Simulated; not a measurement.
# Dy2Sb4Ag2, r2SCAN: a self-consistent calculation at fixed positions

Program: an electronic-structure code (development build), plane waves with its own PAW datasets. The cell matches entry 1509300 of the Crystallography Open Database, at 1.026 times its volume per atom.

## Input

Lengths are in Å, energies in eV and positions fractional. Keys for the starting density, mixing and convergence are left out.

```yaml
crystal:
  lattice:
    - [4.3018298, 0.0, 0.0]
    - [0.0, 4.3018298, 0.0]
    - [0.0, 0.0, 10.54329513]
  atoms:
    - { symbol: Dy, position: [0.25, 0.25, 0.2651] }
    - { symbol: Dy, position: [0.75, 0.75, 0.7349] }
    - { symbol: Sb, position: [0.25, 0.25, 0.8148] }
    - { symbol: Sb, position: [0.75, 0.75, 0.1852] }
    - { symbol: Ag, position: [0.75, 0.25, 0.0] }
    - { symbol: Ag, position: [0.25, 0.75, 0.0] }
    - { symbol: Sb, position: [0.75, 0.25, 0.5] }
    - { symbol: Sb, position: [0.25, 0.75, 0.5] }
kpoints:
  mp_grid: { grid: [4, 4, 2], shift: [0.0, 0.0, 0.0] }
magnetization:
  spin_polarized: false
scf:
  occupations: { method: gaussian, width: 0.0659 }
  lower_state_search: standard
hamiltonian:
  pseudopotentials: { kind: paw }
  xc: r2scan
basis:
  ecutwfc: 500
```

## Result

- Free energy: -62436.5804 eV per cell, -7804.5726 eV per atom (its zero depends on the PAW datasets)
- Energy extrapolated to zero smearing: -62436.5345 eV per cell
- Valence electrons: 138
- k-points at the start of the run: 20 (the crystal's symmetry wasn't imposed)
- Spin: not polarised

Electrons near each atom are the smooth valence density's integral over a sphere (radii in Å: Dy 1.40, Sb 1.40, Ag 1.40). The spheres may overlap, only waves up to 11 Å⁻¹ are summed, and the values aren't ionic charges.

| Atom | Electrons |
|---|---|
| Dy 1 | 17.82 |
| Dy 2 | 17.82 |
| Sb 3 | 13.24 |
| Sb 4 | 13.24 |
| Ag 5 | 18.08 |
| Ag 6 | 18.08 |
| Sb 7 | 13.15 |
| Sb 8 | 13.15 |

Long-wave Fourier components of the smooth valence density, as its integral over the cell times exp(-iG·r), in electrons:

| h k l | d, Å | Re | Im |
|---|---|---|---|
| 0 0 1 | 10.543 | 15.8 | 0.00 |
| 0 0 2 | 5.272 | 7.74 | 0.00 |
| 0 1 1 | 3.983 | -9.67 | 0.00 |
| 0 1 -1 | 3.983 | 9.67 | 0.00 |
| 1 0 1 | 3.983 | -9.67 | 0.00 |
| 1 0 -1 | 3.983 | 9.67 | 0.00 |
| 0 0 3 | 3.514 | -2.91 | 0.00 |
| 0 1 2 | 3.333 | 19.2 | 0.00 |
| 0 1 -2 | 3.333 | -19.2 | 0.00 |
| 1 0 2 | 3.333 | 19.2 | 0.00 |
| 1 0 -2 | 3.333 | -19.2 | 0.00 |
| 1 1 0 | 3.042 | 0.24 | 0.00 |
| 1 -1 0 | 3.042 | -0.24 | 0.00 |
| 1 1 1 | 2.923 | 2.90 | 0.00 |

This state isn't known to be the ground state.
